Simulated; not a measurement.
# Sr2H2S2, HSE06: a self-consistent calculation at fixed positions

Program: an electronic-structure code (development build), plane waves with its own PAW datasets. The cell is a known structure type with other elements put in, at an estimated volume. It was generated, and needn't be a real material.

## Input

Lengths are in Å, energies in eV and positions fractional. Keys for the starting density, mixing and convergence are left out.

```yaml
crystal:
  lattice:
    - [4.101236, 0.0, 0.0]
    - [0.0, 4.101236, 0.0]
    - [0.0, 0.0, 7.028211]
  atoms:
    - { symbol: Sr, position: [0.0, 0.5, 0.155] }
    - { symbol: Sr, position: [0.5, 0.0, 0.845] }
    - { symbol: H, position: [0.0, 0.0, 0.0] }
    - { symbol: H, position: [0.5, 0.5, 0.0] }
    - { symbol: S, position: [0.0, 0.5, 0.68] }
    - { symbol: S, position: [0.5, 0.0, 0.32] }
kpoints:
  mp_grid: { grid: [3, 3, 2], shift: [0, 0, 0] }
magnetization:
  spin_polarized: false
scf:
  occupations: { method: fermi_dirac }
hamiltonian:
  pseudopotentials: { kind: paw }
  xc: hse06
basis:
  ecutwfc: 420
```

## Result

The hybrid ran on the mesh above. Its free energy and density were then corrected to a 5×5×3 mesh, by adding the change that a PBE run showed between the two meshes.

- Free energy: -8933.7755 eV per cell, -1488.9626 eV per atom (its zero depends on the PAW datasets)
- Valence electrons: 34
- k-points at the start of the run: 6
- Spin: not polarised

Electrons near each atom are the smooth valence density's integral over a sphere (radii in Å: Sr 1.40, H 0.66, S 1.32). The spheres may overlap, only waves up to 11 Å⁻¹ are summed, and the values aren't ionic charges.

| Atom | Electrons |
|---|---|
| Sr 1 | 8.09 |
| Sr 2 | 8.09 |
| H 3 | 0.66 |
| H 4 | 0.66 |
| S 5 | 5.08 |
| S 6 | 5.08 |

Long-wave Fourier components of the smooth valence density, as its integral over the cell times exp(-iG·r), in electrons:

| h k l | d, Å | Re | Im |
|---|---|---|---|
| 0 0 1 | 7.028 | 6.86 | 0.00 |
| 0 1 1 | 3.542 | 0.00 | 3.04 |
| 0 1 -1 | 3.542 | 0.00 | -3.04 |
| 1 0 1 | 3.542 | 0.00 | -3.04 |
| 1 0 -1 | 3.542 | 0.00 | 3.04 |
| 0 0 2 | 3.514 | -6.69 | 0.00 |
| 1 1 0 | 2.900 | -12.1 | 0.00 |
| 1 -1 0 | 2.900 | -12.1 | 0.00 |
| 1 1 1 | 2.681 | -1.47 | 0.00 |
| 1 1 -1 | 2.681 | -1.47 | 0.00 |
| 1 -1 1 | 2.681 | -1.47 | 0.00 |
| 1 -1 -1 | 2.681 | -1.47 | 0.00 |
| 0 1 2 | 2.668 | 0.00 | 10.6 |
| 0 1 -2 | 2.668 | 0.00 | -10.6 |

This state isn't known to be the ground state.
